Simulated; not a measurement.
# TmTl, r2SCAN: a self-consistent calculation at fixed positions

Program: an electronic-structure code (development build), plane waves with its own PAW datasets. The cell is a known structure type with other elements put in, then strained and with its atoms displaced. It was generated, and needn't be a real material.

## Input

Lengths are in Å, energies in eV and positions fractional. Keys for the starting density, mixing and convergence are left out.

```yaml
crystal:
  lattice:
    - [3.770837, -0.053847, 0.037791]
    - [-0.053847, 3.651863, -0.020968]
    - [0.037791, -0.020968, 3.68306]
  atoms:
    - { symbol: Tm, position: [0.548837, 0.50095, 0.543943] }
    - { symbol: Tl, position: [0.034755, 0.056919, 0.965209] }
kpoints:
  mp_grid: { grid: [5, 5, 5], shift: [0.5, 0.0, 0.0] }
magnetization:
  spin_polarized: false
scf:
  occupations: { method: fermi_dirac }
  lower_state_search: standard
hamiltonian:
  pseudopotentials: { kind: paw }
  xc: r2scan
basis:
  ecutwfc: 500
```

## Result

- Free energy: -24381.3637 eV per cell, -12190.6818 eV per atom (its zero depends on the PAW datasets)
- Energy extrapolated to zero smearing: -24381.2100 eV per cell
- Valence electrons: 36
- k-points at the start of the run: 63
- Spin: not polarised

Electrons near each atom are the smooth valence density's integral over a sphere (radii in Å: Tm 1.40, Tl 1.40). The spheres may overlap, only waves up to 11 Å⁻¹ are summed, and the values aren't ionic charges.

| Atom | Electrons |
|---|---|
| Tm 1 | 20.93 |
| Tl 2 | 11.49 |

Long-wave Fourier components of the smooth valence density, as its integral over the cell times exp(-iG·r), in electrons:

| h k l | d, Å | Re | Im |
|---|---|---|---|
| 1 0 0 | 3.769 | -8.48 | 3.48 |
| 0 0 1 | 3.682 | -8.60 | 6.63 |
| 0 1 0 | 3.651 | -9.58 | -2.85 |
| 1 -1 0 | 2.661 | 19.9 | -3.52 |
| 1 0 1 | 2.661 | 18.2 | -8.07 |
| 1 0 -1 | 2.608 | 19.7 | -2.90 |
| 0 1 -1 | 2.607 | 18.8 | 0.68 |
| 1 1 0 | 2.585 | 18.5 | -7.55 |
| 0 1 1 | 2.578 | 19.5 | -4.79 |
| 1 -1 1 | 2.180 | -6.60 | 8.49 |
| 1 -1 -1 | 2.134 | -8.31 | -0.03 |
| 1 1 1 | 2.122 | -6.45 | 5.45 |
| 1 1 -1 | 2.110 | -9.50 | -2.48 |
| 2 0 0 | 1.885 | 12.0 | -7.75 |

This state isn't known to be the ground state.
